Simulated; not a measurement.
# N2CBS2SeH3, PBE: a self-consistent calculation at fixed positions

Program: an electronic-structure code (development build), plane waves with its own PAW datasets. The system is an isolated atom, molecule or cluster in a periodic box.

## Input

Lengths are in Å, energies in eV and positions fractional. Keys for the starting density, mixing and convergence are left out.

```yaml
crystal:
  lattice:
    - [13.557714, 0.0, 0.0]
    - [0.0, 14.863763, 0.0]
    - [0.0, 0.0, 13.944285]
  atoms:
    - { symbol: "N", position: [0.534382875, 0.485493137, 0.550633405] }
    - { symbol: "N", position: [0.570411095, 0.566366526, 0.529277475] }
    - { symbol: C, position: [0.566439585, 0.405242473, 0.508639589] }
    - { symbol: B, position: [0.508248555, 0.60306515, 0.439842123] }
    - { symbol: S, position: [0.387255829, 0.63583015, 0.461091232] }
    - { symbol: S, position: [0.380604957, 0.645356512, 0.603729031] }
    - { symbol: Se, position: [0.545164247, 0.652838038, 0.629946387] }
    - { symbol: H, position: [0.533744216, 0.347161962, 0.537541886] }
    - { symbol: H, position: [0.619395043, 0.417461996, 0.468673394] }
    - { symbol: H, position: [0.55583184, 0.602842594, 0.370053613] }
kpoints:
  mp_grid: { grid: [1, 1, 1], shift: [0.0, 0.0, 0.0] }
magnetization:
  spin_polarized: false
scf:
  occupations: { method: fermi_dirac }
  lower_state_search: "off"
hamiltonian:
  pseudopotentials: { kind: paw }
  xc: pbe
basis:
  ecutwfc: 420
```

## Result

- Free energy: -8491.8640 eV per cell, -849.1864 eV per atom (its zero depends on the PAW datasets)
- Energy extrapolated to zero smearing: -8491.8638 eV per cell
- Valence electrons: 48
- k-points at the start of the run: 1
- Spin: not polarised

Electrons near each atom are the smooth valence density's integral over a sphere (radii in Å: N 1.02, C 1.06, B 1.15, S 1.32, Se 1.40, H 0.66). The spheres may overlap, only waves up to 11 Å⁻¹ are summed, and the values aren't ionic charges.

| Atom | Electrons |
|---|---|
| N 1 | 5.39 |
| N 2 | 5.35 |
| C 3 | 4.66 |
| B 4 | 3.45 |
| S 5 | 5.71 |
| S 6 | 5.47 |
| Se 7 | 15.10 |
| H 8 | 0.91 |
| H 9 | 1.11 |
| H 10 | 0.80 |

Long-wave Fourier components of the smooth valence density, as its integral over the cell times exp(-iG·r), in electrons:

| h k l | d, Å | Re | Im |
|---|---|---|---|
| 0 1 0 | 14.864 | -33.5 | 22.2 |
| 0 0 1 | 13.944 | -39.5 | 14.5 |
| 1 0 0 | 13.558 | -41.8 | 2.73 |
| 0 1 1 | 10.170 | 18.5 | -25.1 |
| 0 1 -1 | 10.170 | 38.0 | -7.62 |
| 1 1 0 | 10.017 | 31.8 | -21.9 |
| 1 -1 0 | 10.017 | 26.8 | 16.0 |
| 1 0 1 | 9.720 | 32.2 | -15.1 |
| 1 0 -1 | 9.720 | 36.4 | 10.9 |
| 1 1 1 | 8.135 | -17.4 | 22.9 |
| 1 1 -1 | 8.135 | -37.5 | 9.73 |
| 1 -1 1 | 8.135 | -29.2 | -1.97 |
| 1 -1 -1 | 8.135 | -14.5 | -20.4 |
| 0 2 0 | 7.432 | 3.23 | -25.0 |

This state isn't known to be the ground state.
